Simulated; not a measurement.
# B2La2N2Ni2, HSE06: a self-consistent calculation at fixed positions

Program: an electronic-structure code (development build), plane waves with its own PAW datasets. The cell is strained, with displaced atoms. It was generated, and needn't be a real material.

## Input

Lengths are in Å, energies in eV and positions fractional. Keys for the starting density, mixing and convergence are left out.

```yaml
crystal:
  lattice:
    - [3.804789, 0.008098, 0.02145]
    - [0.008098, 3.83951, 0.008803]
    - [0.043935, 0.018032, 7.838263]
  atoms:
    - { symbol: B, position: [0.759799, 0.753317, 0.427624] }
    - { symbol: B, position: [0.26756, 0.311465, 0.573536] }
    - { symbol: La, position: [0.207511, 0.242261, 0.158792] }
    - { symbol: La, position: [0.744827, 0.76672, 0.828628] }
    - { symbol: "N", position: [0.727655, 0.77965, 0.190057] }
    - { symbol: "N", position: [0.254622, 0.269591, 0.792937] }
    - { symbol: Ni, position: [0.728921, 0.213794, 0.508196] }
    - { symbol: Ni, position: [0.226396, 0.749647, 0.521268] }
kpoints:
  mp_grid: { grid: [3, 3, 2], shift: [0, 0, 0] }
magnetization:
  spin_polarized: false
scf:
  occupations: { method: fermi_dirac }
hamiltonian:
  pseudopotentials: { kind: paw }
  xc: hse06
total_charge: -2
basis:
  ecutwfc: 420
```

## Result

The hybrid ran on the mesh above. Its free energy and density were then corrected to a 5×5×3 mesh, by adding the change that a PBE run showed between the two meshes.

- Free energy: -25241.0042 eV per cell, -3155.1255 eV per atom (its zero depends on the PAW datasets)
- Valence electrons: 76
- k-points at the start of the run: 10
- Spin: not polarised

Electrons near each atom are the smooth valence density's integral over a sphere (radii in Å: B 1.15, La 1.40, N 1.02, Ni 1.38). The spheres may overlap, only waves up to 11 Å⁻¹ are summed, and the values aren't ionic charges.

| Atom | Electrons |
|---|---|
| B 1 | 3.09 |
| B 2 | 3.54 |
| La 3 | 8.33 |
| La 4 | 8.42 |
| N 5 | 4.78 |
| N 6 | 4.83 |
| Ni 7 | 18.59 |
| Ni 8 | 18.68 |

Long-wave Fourier components of the smooth valence density, as its integral over the cell times exp(-iG·r), in electrons:

| h k l | d, Å | Re | Im |
|---|---|---|---|
| 0 0 1 | 7.838 | -26.6 | 3.74 |
| 0 0 2 | 3.919 | 20.2 | -6.74 |
| 0 1 0 | 3.840 | 3.85 | 0.50 |
| 1 0 0 | 3.805 | 0.77 | 0.21 |
| 0 1 1 | 3.454 | -3.42 | -1.33 |
| 0 1 -1 | 3.442 | -1.03 | 0.64 |
| 1 0 1 | 3.438 | 1.70 | -0.78 |
| 1 0 -1 | 3.408 | -1.23 | 0.77 |
| 0 1 2 | 2.749 | 0.67 | -0.42 |
| 1 0 2 | 2.745 | -5.55 | -0.47 |
| 0 1 -2 | 2.736 | 3.80 | 0.37 |
| 1 0 -2 | 2.715 | 5.81 | 1.14 |
| 1 1 0 | 2.708 | 10.3 | 7.17 |
| 1 -1 0 | 2.697 | -11.1 | 2.08 |

This state isn't known to be the ground state.
